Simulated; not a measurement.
# Hf2Co2, PBE: a self-consistent calculation at fixed positions

Program: an electronic-structure code (development build), plane waves with its own PAW datasets. The cell is strained, with displaced atoms. It was generated, and needn't be a real material.

## Input

Lengths are in Å, energies in eV and positions fractional. Keys for the starting density, mixing and convergence are left out.

```yaml
crystal:
  lattice:
    - [6.380331, -0.058573, 0.107757]
    - [-0.029287, 3.061652, 0.018696]
    - [0.053878, 0.018696, 3.011973]
  atoms:
    - { symbol: Hf, position: [0.245315, 0.511366, 0.488551] }
    - { symbol: Hf, position: [0.750315, 0.492716, 0.496208] }
    - { symbol: Co, position: [0.995759, 0.998701, 0.013339] }
    - { symbol: Co, position: [0.495866, 0.980424, 0.989764] }
kpoints:
  mp_grid: { grid: [3, 6, 6], shift: [0.0, 0.5, 0.5] }
magnetization:
  spin_polarized: false
scf:
  occupations: { method: fermi_dirac }
  lower_state_search: "off"
hamiltonian:
  pseudopotentials: { kind: paw }
  xc: pbe
basis:
  ecutwfc: 420
```

## Result

- Free energy: -41696.2989 eV per cell, -10424.0747 eV per atom (its zero depends on the PAW datasets)
- Energy extrapolated to zero smearing: -41696.2103 eV per cell
- Valence electrons: 86
- k-points at the start of the run: 54
- Spin: not polarised

Electrons near each atom are the smooth valence density's integral over a sphere (radii in Å: Hf 1.40, Co 1.39). The spheres may overlap, only waves up to 11 Å⁻¹ are summed, and the values aren't ionic charges.

| Atom | Electrons |
|---|---|
| Hf 1 | 24.28 |
| Hf 2 | 24.29 |
| Co 3 | 17.07 |
| Co 4 | 17.02 |

Long-wave Fourier components of the smooth valence density, as its integral over the cell times exp(-iG·r), in electrons:

| h k l | d, Å | Re | Im |
|---|---|---|---|
| 1 0 0 | 6.377 | 0.74 | 0.02 |
| 2 0 0 | 3.188 | -10.1 | 0.39 |
| 0 1 0 | 3.061 | -9.75 | 2.14 |
| 0 0 1 | 3.010 | -9.56 | -1.93 |
| 1 -1 0 | 2.780 | -2.39 | 1.35 |
| 1 0 1 | 2.760 | -1.27 | -1.88 |
| 1 1 0 | 2.739 | 1.53 | -1.37 |
| 1 0 -1 | 2.686 | 0.21 | 1.77 |
| 2 -1 0 | 2.229 | 47.9 | 0.82 |
| 2 0 1 | 2.228 | 47.9 | 2.94 |
| 2 1 0 | 2.187 | 47.1 | 2.82 |
| 0 1 1 | 2.160 | 46.5 | 2.05 |
| 2 0 -1 | 2.152 | 46.5 | 0.73 |
| 0 1 -1 | 2.133 | 46.0 | -0.05 |

This state isn't known to be the ground state.
